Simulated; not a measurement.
# Cl4Ir4Eu2, BLYP: a self-consistent calculation at fixed positions

Program: an electronic-structure code (development build), plane waves with its own PAW datasets. The cell is a known structure type with other elements put in, at an estimated volume. It was generated, and needn't be a real material.

## Input

Lengths are in Å, energies in eV and positions fractional. Keys for the starting density, mixing and convergence are left out.

```yaml
crystal:
  lattice:
    - [0.0, 5.445468, 3.505196]
    - [0.0, -5.445468, 3.505196]
    - [6.220062, 0.0, -3.505196]
  atoms:
    - { symbol: Cl, position: [0.699, 0.801, 0.25] }
    - { symbol: Cl, position: [0.051, 0.449, 0.25] }
    - { symbol: Cl, position: [0.301, 0.199, 0.75] }
    - { symbol: Cl, position: [0.949, 0.551, 0.75] }
    - { symbol: Ir, position: [0.74475, 0.49475, 0.9895] }
    - { symbol: Ir, position: [0.00525, 0.75525, 0.5105] }
    - { symbol: Ir, position: [0.25525, 0.50525, 0.0105] }
    - { symbol: Ir, position: [0.99475, 0.24475, 0.4895] }
    - { symbol: Eu, position: [0.375, 0.125, 0.25] }
    - { symbol: Eu, position: [0.625, 0.875, 0.75] }
kpoints:
  mp_grid: { grid: [4, 4, 3], shift: [0.0, 0.0, 0.5] }
magnetization:
  spin_polarized: false
scf:
  occupations: { method: fermi_dirac }
  lower_state_search: "off"
hamiltonian:
  pseudopotentials: { kind: paw }
  xc: blyp
basis:
  ecutwfc: 420
```

## Result

- Free energy: -69738.0859 eV per cell, -6973.8086 eV per atom (its zero depends on the PAW datasets)
- Energy extrapolated to zero smearing: -69737.4508 eV per cell
- Valence electrons: 130
- k-points at the start of the run: 17
- Spin: not polarised

Electrons near each atom are the smooth valence density's integral over a sphere (radii in Å: Cl 1.28, Ir 1.40, Eu 1.40). The spheres may overlap, only waves up to 11 Å⁻¹ are summed, and the values aren't ionic charges.

| Atom | Electrons |
|---|---|
| Cl 1 | 6.38 |
| Cl 2 | 6.38 |
| Cl 3 | 6.38 |
| Cl 4 | 6.38 |
| Ir 5 | 15.87 |
| Ir 6 | 15.87 |
| Ir 7 | 15.87 |
| Ir 8 | 15.87 |
| Eu 9 | 14.64 |
| Eu 10 | 14.64 |

Long-wave Fourier components of the smooth valence density, as its integral over the cell times exp(-iG·r), in electrons:

| h k l | d, Å | Re | Im |
|---|---|---|---|
| 0 1 0 | 5.327 | -15.4 | 0.00 |
| 0 1 -1 | 5.327 | -15.4 | 0.00 |
| 1 0 0 | 5.327 | 15.4 | 0.00 |
| 1 0 -1 | 5.327 | -15.4 | 0.00 |
| 1 -1 1 | 4.097 | -9.21 | 0.00 |
| 1 -1 -1 | 4.097 | 9.21 | 0.00 |
| 0 1 1 | 3.392 | -34.6 | 0.00 |
| 0 1 -2 | 3.392 | -34.6 | 0.00 |
| 1 0 1 | 3.392 | -34.6 | 0.00 |
| 1 0 -2 | 3.392 | 34.6 | 0.00 |
| 1 -2 0 | 3.121 | 4.07 | 0.00 |
| 1 -2 1 | 3.121 | -4.07 | 0.00 |
| 2 -1 0 | 3.121 | -4.07 | 0.00 |
| 2 -1 -1 | 3.121 | -4.07 | 0.00 |

A later search on this cell and these settings reached a state 9.5 meV per atom lower, so the state above isn't the ground state.
